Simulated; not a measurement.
# TiCs2Cl6, PBE: a self-consistent calculation at fixed positions

Program: an electronic-structure code (development build), plane waves with its own PAW datasets. The cell is a slab in vacuum. It was generated, and needn't be a real material.

## Input

Lengths are in Å, energies in eV and positions fractional. Keys for the starting density, mixing and convergence are left out.

```yaml
crystal:
  lattice:
    - [7.212064, 0.0, 0.0]
    - [-3.459873, -6.102533, 0.0]
    - [0.0, 0.0, 20.01352966]
  atoms:
    - { symbol: Ti, position: [0.16355, 0.814494, 0.5030682] }
    - { symbol: Cs, position: [0.568773, 0.549296, 0.56237025] }
    - { symbol: Cs, position: [0.833699, 0.177451, 0.42471269] }
    - { symbol: Cl, position: [0.02734, 0.001792, 0.5634982] }
    - { symbol: Cl, position: [0.354495, 0.171637, 0.42501348] }
    - { symbol: Cl, position: [0.326147, 0.693088, 0.4477664] }
    - { symbol: Cl, position: [0.050072, 0.535638, 0.55539185] }
    - { symbol: Cl, position: [0.473081, 0.986545, 0.57528731] }
    - { symbol: Cl, position: [0.853261, 0.682787, 0.42478232] }
kpoints:
  mp_grid: { grid: [3, 3, 1], shift: [0.0, 0.0, 0.0] }
magnetization:
  spin_polarized: true
  magnetic_field: 18.25
scf:
  occupations: { method: methfessel_paxton, width: 0.2414 }
hamiltonian:
  pseudopotentials: { kind: paw }
  xc: pbe
efield:
  axis: 3
  dipole_correction: true
  amplitude: -0.141
basis:
  ecutwfc: 420
```

## Result

- Free energy: -20332.8279 eV per cell, -2259.2031 eV per atom (its zero depends on the PAW datasets)
- Energy extrapolated to zero smearing: -20332.8279 eV per cell
- Valence electrons: 72
- k-points at the start of the run: 5
- Spin: collinear, with every site's spin moment under 0.01 μB

Electrons near each atom are the smooth valence density's integral over a sphere (radii in Å: Ti 1.40, Cs 1.40, Cl 1.28). The spheres may overlap, only waves up to 11 Å⁻¹ are summed, and the values aren't ionic charges.

| Atom | Electrons |
|---|---|
| Ti 1 | 11.57 |
| Cs 2 | 6.70 |
| Cs 3 | 6.69 |
| Cl 4 | 6.25 |
| Cl 5 | 6.18 |
| Cl 6 | 6.37 |
| Cl 7 | 6.42 |
| Cl 8 | 6.22 |
| Cl 9 | 6.20 |

Long-wave Fourier components of the smooth valence density, as its integral over the cell times exp(-iG·r), in electrons:

| h k l | d, Å | Re | Im |
|---|---|---|---|
| 0 0 1 | 20.014 | -65.5 | -0.72 |
| 0 0 2 | 10.007 | 48.1 | 0.83 |
| 0 0 3 | 6.671 | -25.7 | -0.08 |
| 1 0 0 | 6.274 | 5.38 | -9.55 |
| 1 -1 0 | 6.144 | -7.65 | -11.1 |
| 0 1 0 | 6.103 | 5.30 | 13.0 |
| 1 0 1 | 5.987 | -3.99 | 8.49 |
| 1 0 -1 | 5.987 | -6.87 | 10.9 |
| 1 -1 1 | 5.873 | 7.27 | 10.8 |
| 1 -1 -1 | 5.873 | 7.71 | 10.1 |
| 0 1 1 | 5.837 | -7.01 | -12.8 |
| 0 1 -1 | 5.837 | -2.32 | -12.9 |
| 1 0 2 | 5.316 | 3.24 | -8.36 |
| 1 0 -2 | 5.316 | 7.79 | -11.6 |

This state isn't known to be the ground state.
